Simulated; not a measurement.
# SrRhF6, a composed functional: a self-consistent calculation at fixed positions

Program: an electronic-structure code (development build), plane waves with its own PAW datasets. The cell is a known structure type with other elements put in, at an estimated volume. It was generated, and needn't be a real material.

## Input

Lengths are in Å, energies in eV and positions fractional. Keys for the starting density, mixing and convergence are left out.

```yaml
crystal:
  lattice:
    - [2.691456, 4.661735, 0.0]
    - [-2.691456, 4.661735, 0.0]
    - [0.0, -3.107823, 4.846163]
  atoms:
    - { symbol: Sr, position: [0.5, 0.5, 0.5] }
    - { symbol: Rh, position: [0.0, 0.0, 0.0] }
    - { symbol: F, position: [0.2352, 0.8902, 0.7615] }
    - { symbol: F, position: [0.6361, 0.2352, 0.7615] }
    - { symbol: F, position: [0.8902, 0.6361, 0.7615] }
    - { symbol: F, position: [0.7648, 0.1098, 0.2385] }
    - { symbol: F, position: [0.3639, 0.7648, 0.2385] }
    - { symbol: F, position: [0.1098, 0.3639, 0.2385] }
kpoints:
  mp_grid: { grid: [3, 3, 2], shift: [0, 0, 0] }
magnetization:
  spin_polarized: false
scf:
  occupations: { method: fermi_dirac }
hamiltonian:
  pseudopotentials: { kind: paw }
  xc: { exchange: pbesol, correlation: pbesol, exx: { coeff: 0.133 } }
basis:
  ecutwfc: 420
```

## Result

The hybrid ran on the mesh above. Its free energy and density were then corrected to a 4×4×4 mesh, by adding the change that a PBEsol run showed between the two meshes.

- Free energy: -14661.1697 eV per cell, -1832.6462 eV per atom (its zero depends on the PAW datasets)
- Valence electrons: 69
- k-points at the start of the run: 10
- Spin: not polarised

Electrons near each atom are the smooth valence density's integral over a sphere (radii in Å: Sr 1.40, Rh 1.40, F 0.96). The spheres may overlap, only waves up to 11 Å⁻¹ are summed, and the values aren't ionic charges.

| Atom | Electrons |
|---|---|
| Sr 1 | 8.48 |
| Rh 2 | 16.38 |
| F 3 | 6.70 |
| F 4 | 6.70 |
| F 5 | 6.70 |
| F 6 | 6.70 |
| F 7 | 6.70 |
| F 8 | 6.70 |

Long-wave Fourier components of the smooth valence density, as the integral over the cell of the density times exp(-iG·r), in electrons:

| h k l | d, Å | Re | Im |
|---|---|---|---|
| 0 0 1 | 4.846 | 9.35 | 0.00 |
| 0 1 0 | 4.439 | 9.05 | 0.00 |
| 1 0 0 | 4.439 | 9.07 | 0.00 |
| 1 1 -1 | 4.439 | 9.04 | 0.00 |
| 1 1 0 | 3.924 | 23.3 | 0.00 |
| 0 1 -1 | 3.924 | 23.4 | 0.00 |
| 1 0 -1 | 3.924 | 23.4 | 0.00 |
| 0 1 1 | 2.866 | 10.4 | 0.00 |
| 1 0 1 | 2.866 | 10.4 | 0.00 |
| 1 1 -2 | 2.866 | 10.4 | 0.00 |
| 1 2 -1 | 2.692 | -0.75 | 0.00 |
| 1 -1 0 | 2.692 | -0.72 | 0.00 |
| 2 1 -1 | 2.692 | -0.77 | 0.00 |
| 1 1 1 | 2.467 | 3.57 | 0.00 |

This state isn't known to be the ground state.
